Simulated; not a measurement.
# NpN2, PBE: a self-consistent calculation at fixed positions

Program: an electronic-structure code (development build), plane waves with its own PAW datasets. The cell matches entry 4117452 of the Crystallography Open Database, at 1.014 times its volume per atom.

## Input

Lengths are in Å, energies in eV and positions fractional. Keys for the starting density, mixing and convergence are left out.

```yaml
crystal:
  lattice:
    - [0.0, 2.673978, 2.673978]
    - [2.673978, 0.0, 2.673978]
    - [2.673978, 2.673978, 0.0]
  atoms:
    - { symbol: Np, position: [0.0, 0.0, 0.0] }
    - { symbol: "N", position: [0.25, 0.25, 0.25] }
    - { symbol: "N", position: [0.75, 0.75, 0.75] }
kpoints:
  mp_grid: { grid: [6, 6, 6], shift: [0.0, 0.0, 0.0] }
magnetization:
  spin_polarized: false
scf:
  occupations: { method: fermi_dirac }
  lower_state_search: "off"
hamiltonian:
  pseudopotentials: { kind: paw }
  xc: pbe
basis:
  ecutwfc: 420
```

## Result

- Free energy: -15335.3490 eV per cell, -5111.7830 eV per atom (its zero depends on the PAW datasets)
- Energy extrapolated to zero smearing: -15335.2552 eV per cell
- Valence electrons: 25
- k-points at the start of the run: 16
- Spin: not polarised

Electrons near each atom are the smooth valence density's integral over a sphere (radii in Å: Np 1.40, N 1.02). The spheres may overlap, only waves up to 11 Å⁻¹ are summed, and the values aren't ionic charges.

| Atom | Electrons |
|---|---|
| Np 1 | 12.32 |
| N 2 | 4.86 |
| N 3 | 4.86 |

Long-wave Fourier components of the smooth valence density, as the integral over the cell of the density times exp(-iG·r), in electrons:

| h k l | d, Å | Re | Im |
|---|---|---|---|
| 0 1 0 | 3.088 | 6.71 | 0.00 |
| 1 0 0 | 3.088 | 6.71 | 0.00 |
| 1 1 1 | 3.088 | 6.71 | 0.00 |
| 0 0 1 | 3.088 | 6.71 | 0.00 |
| 0 1 1 | 2.674 | -0.85 | 0.00 |
| 1 0 1 | 2.674 | -0.85 | 0.00 |
| 1 1 0 | 2.674 | -0.85 | 0.00 |
| 1 -1 0 | 1.891 | 5.98 | 0.00 |
| 1 2 1 | 1.891 | 5.98 | 0.00 |
| 2 1 1 | 1.891 | 5.98 | 0.00 |
| 0 1 -1 | 1.891 | 5.98 | 0.00 |
| 1 0 -1 | 1.891 | 5.98 | 0.00 |
| 1 1 2 | 1.891 | 5.98 | 0.00 |
| 0 2 1 | 1.613 | 1.14 | 0.00 |

This state isn't known to be the ground state.
